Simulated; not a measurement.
# Li2Mn2O4, a composed functional: a self-consistent calculation at fixed positions

Program: an electronic-structure code (development build), plane waves with its own PAW datasets. The cell matches entry 4001898 of the Crystallography Open Database, at 1.017 times its volume per atom.

## Input

Lengths are in Å, energies in eV and positions fractional. Keys for the starting density, mixing and convergence are left out.

```yaml
crystal:
  lattice:
    - [4.600096, 0.0, 0.0]
    - [0.0, 5.784817, 0.0]
    - [0.0, 0.0, 2.82402]
  atoms:
    - { symbol: Li, position: [0.25, 0.1161, 0.25] }
    - { symbol: Li, position: [0.75, 0.8839, 0.75] }
    - { symbol: Mn, position: [0.25, 0.63477, 0.25] }
    - { symbol: Mn, position: [0.75, 0.36523, 0.75] }
    - { symbol: O, position: [0.75, 0.1423, 0.25] }
    - { symbol: O, position: [0.25, 0.8577, 0.75] }
    - { symbol: O, position: [0.75, 0.5993, 0.25] }
    - { symbol: O, position: [0.25, 0.4007, 0.75] }
kpoints:
  mp_grid: { grid: [4, 3, 6], shift: [0.0, 0.5, 0.5] }
magnetization:
  spin_polarized: false
scf:
  occupations: { method: fermi_dirac }
  lower_state_search: "off"
hamiltonian:
  pseudopotentials: { kind: paw }
  xc: { exchange: r2scan, correlation: pbesol }
basis:
  ecutwfc: 500
```

## Result

- Free energy: -10508.9253 eV per cell, -1313.6157 eV per atom (its zero depends on the PAW datasets)
- Energy extrapolated to zero smearing: -10508.7716 eV per cell
- Valence electrons: 60
- k-points at the start of the run: 18
- Spin: not polarised

Electrons near each atom are the smooth valence density's integral over a sphere (radii in Å: Li 1.40, Mn 1.40, O 0.95). The spheres may overlap, only waves up to 11 Å⁻¹ are summed, and the values aren't ionic charges.

| Atom | Electrons |
|---|---|
| Li 1 | 3.15 |
| Li 2 | 3.15 |
| Mn 3 | 15.13 |
| Mn 4 | 15.13 |
| O 5 | 5.75 |
| O 6 | 5.75 |
| O 7 | 5.73 |
| O 8 | 5.73 |

Long-wave Fourier components of the smooth valence density, as its integral over the cell times exp(-iG·r), in electrons:

| h k l | d, Å | Re | Im |
|---|---|---|---|
| 0 1 0 | 5.785 | -15.8 | 0.00 |
| 1 1 0 | 3.600 | 16.2 | 0.00 |
| 1 -1 0 | 3.600 | -16.2 | 0.00 |
| 0 2 0 | 2.892 | -1.17 | 0.00 |
| 0 1 1 | 2.538 | 9.93 | 0.00 |
| 0 1 -1 | 2.538 | -9.93 | 0.00 |
| 1 2 0 | 2.449 | -6.33 | 0.00 |
| 1 -2 0 | 2.449 | 6.33 | 0.00 |
| 1 0 1 | 2.407 | -5.92 | 0.00 |
| 1 0 -1 | 2.407 | 5.92 | 0.00 |
| 2 0 0 | 2.300 | -34.7 | 0.00 |
| 1 1 1 | 2.222 | 7.39 | 0.00 |
| 1 1 -1 | 2.222 | -7.39 | 0.00 |
| 1 -1 1 | 2.222 | 7.39 | 0.00 |

This state isn't known to be the ground state.
